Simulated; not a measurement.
# Ni2S2Tl, r2SCANh: a self-consistent calculation at fixed positions

Program: an electronic-structure code (development build), plane waves with its own PAW datasets. The cell is strained, with displaced atoms. It was generated, and needn't be a real material.

## Input

Lengths are in Å, energies in eV and positions fractional. Keys for the starting density, mixing and convergence are left out.

```yaml
crystal:
  lattice:
    - [0.012084, 3.802045, -0.00458]
    - [3.797351, 0.012084, -0.036429]
    - [1.966057, 1.914776, -6.286692]
  atoms:
    - { symbol: Ni, position: [0.799201, 0.243793, 0.492277] }
    - { symbol: Ni, position: [0.208905, 0.728471, 0.510973] }
    - { symbol: S, position: [0.336683, 0.371638, 0.287131] }
    - { symbol: S, position: [0.612685, 0.60944, 0.738951] }
    - { symbol: Tl, position: [0.025892, 0.981199, 0.968484] }
kpoints:
  mp_grid: { grid: [3, 3, 2], shift: [0, 0, 0] }
magnetization:
  spin_polarized: false
scf:
  occupations: { method: gaussian, width: 0.0332 }
hamiltonian:
  pseudopotentials: { kind: paw }
  xc: r2scanh
basis:
  ecutwfc: 500
```

## Result

The hybrid ran on the mesh above. Its free energy and density were then corrected to a 5×5×3 mesh, by adding the change that an r2SCAN run showed between the two meshes.

- Free energy: -24957.8377 eV per cell, -4991.5675 eV per atom (its zero depends on the PAW datasets)
- Valence electrons: 61
- k-points at the start of the run: 10
- Spin: not polarised

Electrons near each atom are the smooth valence density's integral over a sphere (radii in Å: Ni 1.38, S 1.32, Tl 1.40). The spheres may overlap, only waves up to 11 Å⁻¹ are summed, and the values aren't ionic charges.

| Atom | Electrons |
|---|---|
| Ni 1 | 17.80 |
| Ni 2 | 17.72 |
| S 3 | 5.46 |
| S 4 | 5.36 |
| Tl 5 | 11.19 |

Long-wave Fourier components of the smooth valence density, as its integral over the cell times exp(-iG·r), in electrons:

| h k l | d, Å | Re | Im |
|---|---|---|---|
| 0 0 1 | 6.265 | -24.1 | 2.60 |
| 0 1 1 | 3.653 | 3.72 | 2.61 |
| 1 0 1 | 3.641 | -2.85 | 0.18 |
| 1 0 0 | 3.636 | 12.1 | -2.21 |
| 0 1 0 | 3.614 | 1.77 | 0.55 |
| 0 0 2 | 3.133 | 29.1 | 3.11 |
| 0 1 2 | 2.837 | 11.7 | 2.87 |
| 1 0 2 | 2.815 | 14.5 | 1.26 |
| 1 0 -1 | 2.808 | 0.84 | -1.17 |
| 0 1 -1 | 2.783 | 12.6 | 0.27 |
| 1 1 1 | 2.695 | -14.6 | 0.26 |
| 1 -1 0 | 2.678 | -14.9 | 1.58 |
| 1 1 2 | 2.490 | 28.4 | 2.83 |
| 1 -1 -1 | 2.473 | 27.3 | -5.13 |

This state isn't known to be the ground state.
